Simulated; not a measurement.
# Cs3DyF6, a composed functional: a self-consistent calculation at fixed positions

Program: an electronic-structure code (development build), plane waves with its own PAW datasets. The cell is a known structure type with other elements put in, then strained and with its atoms displaced. It was generated, and needn't be a real material.

## Input

Lengths are in Å, energies in eV and positions fractional. Keys for the starting density, mixing and convergence are left out.

```yaml
crystal:
  lattice:
    - [0.002605, 4.963329, 4.937824]
    - [4.815767, 0.029483, 4.910946]
    - [4.841493, 4.962178, 0.003756]
  atoms:
    - { symbol: Cs, position: [0.532911, 0.468373, 0.499644] }
    - { symbol: Dy, position: [0.995089, 0.001412, 0.005256] }
    - { symbol: Cs, position: [0.267564, 0.24164, 0.281452] }
    - { symbol: Cs, position: [0.782471, 0.724524, 0.737238] }
    - { symbol: F, position: [0.773227, 0.231924, 0.218385] }
    - { symbol: F, position: [0.210718, 0.764045, 0.255776] }
    - { symbol: F, position: [0.201185, 0.774827, 0.787658] }
    - { symbol: F, position: [0.768097, 0.22768, 0.768976] }
    - { symbol: F, position: [0.249952, 0.225846, 0.759876] }
    - { symbol: F, position: [0.763567, 0.770006, 0.23467] }
kpoints:
  mp_grid: { grid: [3, 3, 3], shift: [0.5, 0.0, 0.5] }
magnetization:
  spin_polarized: false
scf:
  occupations: { method: gaussian, width: 0.131 }
  lower_state_search: standard
hamiltonian:
  pseudopotentials: { kind: paw }
  xc: { exchange: r2scan, correlation: pbesol }
basis:
  ecutwfc: 500
```

## Result

- Free energy: -32596.7464 eV per cell, -3259.6746 eV per atom (its zero depends on the PAW datasets)
- Energy extrapolated to zero smearing: -32596.6832 eV per cell
- Valence electrons: 89
- k-points at the start of the run: 14
- Spin: not polarised

Electrons near each atom are the smooth valence density's integral over a sphere (radii in Å: Cs 1.40, Dy 1.40, F 0.96). The spheres may overlap, only waves up to 11 Å⁻¹ are summed, and the values aren't ionic charges.

| Atom | Electrons |
|---|---|
| Cs 1 | 6.81 |
| Dy 2 | 17.77 |
| Cs 3 | 6.67 |
| Cs 4 | 6.67 |
| F 5 | 6.77 |
| F 6 | 6.73 |
| F 7 | 6.75 |
| F 8 | 6.75 |
| F 9 | 6.73 |
| F 10 | 6.74 |

Long-wave Fourier components of the smooth valence density, as its integral over the cell times exp(-iG·r), in electrons:

| h k l | d, Å | Re | Im |
|---|---|---|---|
| 1 1 1 | 5.670 | 16.7 | -0.27 |
| 1 0 0 | 5.666 | 17.0 | 2.07 |
| 0 0 1 | 5.665 | 13.1 | -0.54 |
| 0 1 0 | 5.625 | 15.0 | -1.40 |
| 1 0 1 | 4.948 | 24.2 | 1.86 |
| 1 1 0 | 4.922 | 23.7 | 3.27 |
| 0 1 1 | 4.827 | 24.5 | 0.16 |
| 2 1 1 | 3.501 | 13.7 | -1.46 |
| 0 1 -1 | 3.479 | 13.7 | 1.14 |
| 1 1 2 | 3.465 | 13.8 | -1.29 |
| 1 0 -1 | 3.455 | 14.1 | 0.68 |
| 1 -1 0 | 3.445 | 14.0 | -5.21 |
| 1 2 1 | 3.438 | 13.8 | 0.69 |
| 2 1 2 | 2.984 | 6.69 | 1.01 |

This state isn't known to be the ground state.
